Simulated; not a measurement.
# CoNLi, a composed functional: a self-consistent calculation at fixed positions

Program: an electronic-structure code (development build), plane waves with its own PAW datasets. The cell is a known structure type with other elements put in, at an estimated volume. It was generated, and needn't be a real material.

## Input

Lengths are in Å, energies in eV and positions fractional. Keys for the starting density, mixing and convergence are left out.

```yaml
crystal:
  lattice:
    - [1.86885, 3.23694, 0.0]
    - [-1.86885, 3.23694, 0.0]
    - [0.0, 0.0, 3.520878]
  atoms:
    - { symbol: Co, position: [0.6667, 0.6666, 0.0], spin: 3.0 }
    - { symbol: "N", position: [0.6667, 0.6666, 0.5] }
    - { symbol: Li, position: [0.0, 0.0, 0.5] }
kpoints:
  mp_grid: { grid: [6, 6, 5], shift: [0, 0, 0] }
magnetization:
  spin_polarized: true
scf:
  occupations: { method: fermi_dirac }
hamiltonian:
  pseudopotentials: { kind: paw }
  xc: { preset: r2scan0, exx: 0.395 }
basis:
  ecutwfc: 500
```

## Result

- Free energy: -5717.7125 eV per cell, -1905.9042 eV per atom (its zero depends on the PAW datasets)
- Energy extrapolated to zero smearing: -5717.7125 eV per cell
- Valence electrons: 25
- k-points at the start of the run: 39
- Spin: collinear
- Total spin moment of the cell: about 3.0 μB

Electrons near each atom are the smooth valence density's integral over a sphere (radii in Å: Co 1.39, N 1.02, Li 1.40). The spheres may overlap, only waves up to 11 Å⁻¹ are summed, and the values aren't ionic charges. The spin moments are the program's own, from other spheres that don't overlap.

| Atom | Electrons | Spin moment, μB |
|---|---|---|
| Co 1 | 17.08 | 2.49 |
| N 2 | 5.10 | 0.18 |
| Li 3 | 3.03 | 0.00 |

Long-wave Fourier components of the smooth valence density, as its integral over the cell times exp(-iG·r), in electrons:

| h k l | d, Å | Re | Im |
|---|---|---|---|
| 0 0 1 | 3.521 | 7.14 | 0.00 |
| 0 1 0 | 3.237 | -6.39 | 14.3 |
| 1 0 0 | 3.237 | -6.38 | 14.3 |
| 1 1 0 | 3.237 | -6.39 | -14.3 |
| 0 1 1 | 2.383 | -5.72 | 7.05 |
| 0 1 -1 | 2.383 | -5.72 | 7.05 |
| 1 0 1 | 2.383 | -5.72 | 7.05 |
| 1 0 -1 | 2.383 | -5.72 | 7.05 |
| 1 1 1 | 2.383 | -5.73 | -7.05 |
| 1 1 -1 | 2.383 | -5.73 | -7.05 |
| 1 2 0 | 1.869 | 12.2 | 0.01 |
| 1 -1 0 | 1.869 | 12.2 | -0.01 |
| 2 1 0 | 1.869 | 12.1 | 0.00 |
| 0 0 2 | 1.760 | 11.5 | 0.00 |

This state isn't known to be the ground state. A hybrid can settle in a wrong state on a partly filled d or f shell, so these values are doubtful.
